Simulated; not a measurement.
# Sn3Y, PBE: a self-consistent calculation at fixed positions

Program: an electronic-structure code (development build), plane waves with its own PAW datasets. The cell matches entry 4343790 of the Crystallography Open Database, at 1.000 times its volume per atom.

## Input

Lengths are in Å, energies in eV and positions fractional. Keys for the starting density, mixing and convergence are left out.

```yaml
crystal:
  lattice:
    - [4.665295, 0.0, 0.0]
    - [0.0, 4.665295, 0.0]
    - [0.0, 0.0, 4.665295]
  atoms:
    - { symbol: Sn, position: [0.0, 0.5, 0.5] }
    - { symbol: Sn, position: [0.5, 0.0, 0.5] }
    - { symbol: Sn, position: [0.5, 0.5, 0.0] }
    - { symbol: "Y", position: [0.0, 0.0, 0.0] }
kpoints:
  mp_grid: { grid: [4, 4, 4], shift: [0.5, 0.5, 0.5] }
magnetization:
  spin_polarized: false
scf:
  occupations: { method: fermi_dirac }
  lower_state_search: "off"
hamiltonian:
  pseudopotentials: { kind: paw }
  xc: pbe
basis:
  ecutwfc: 420
```

## Result

- Free energy: -21923.0626 eV per cell, -5480.7657 eV per atom (its zero depends on the PAW datasets)
- Energy extrapolated to zero smearing: -21923.0135 eV per cell
- Valence electrons: 53
- k-points at the start of the run: 4
- Spin: not polarised

Electrons near each atom are the smooth valence density's integral over a sphere (radii in Å: Sn 1.40, Y 1.40). The spheres may overlap, only waves up to 11 Å⁻¹ are summed, and the values aren't ionic charges.

| Atom | Electrons |
|---|---|
| Sn 1 | 12.25 |
| Sn 2 | 12.25 |
| Sn 3 | 12.25 |
| Y 4 | 8.87 |

Long-wave Fourier components of the smooth valence density, as its integral over the cell times exp(-iG·r), in electrons:

| h k l | d, Å | Re | Im |
|---|---|---|---|
| 0 0 1 | 4.665 | -3.16 | 0.00 |
| 0 1 0 | 4.665 | -3.16 | 0.00 |
| 1 0 0 | 4.665 | -3.16 | 0.00 |
| 0 1 1 | 3.299 | -3.09 | 0.00 |
| 0 1 -1 | 3.299 | -3.09 | 0.00 |
| 1 0 1 | 3.299 | -3.09 | 0.00 |
| 1 0 -1 | 3.299 | -3.09 | 0.00 |
| 1 1 0 | 3.299 | -3.09 | 0.00 |
| 1 -1 0 | 3.299 | -3.09 | 0.00 |
| 1 1 1 | 2.693 | 26.6 | 0.00 |
| 1 1 -1 | 2.693 | 26.6 | 0.00 |
| 1 -1 1 | 2.693 | 26.6 | 0.00 |
| 1 -1 -1 | 2.693 | 26.6 | 0.00 |
| 0 0 2 | 2.333 | 22.6 | 0.00 |

This state isn't known to be the ground state.
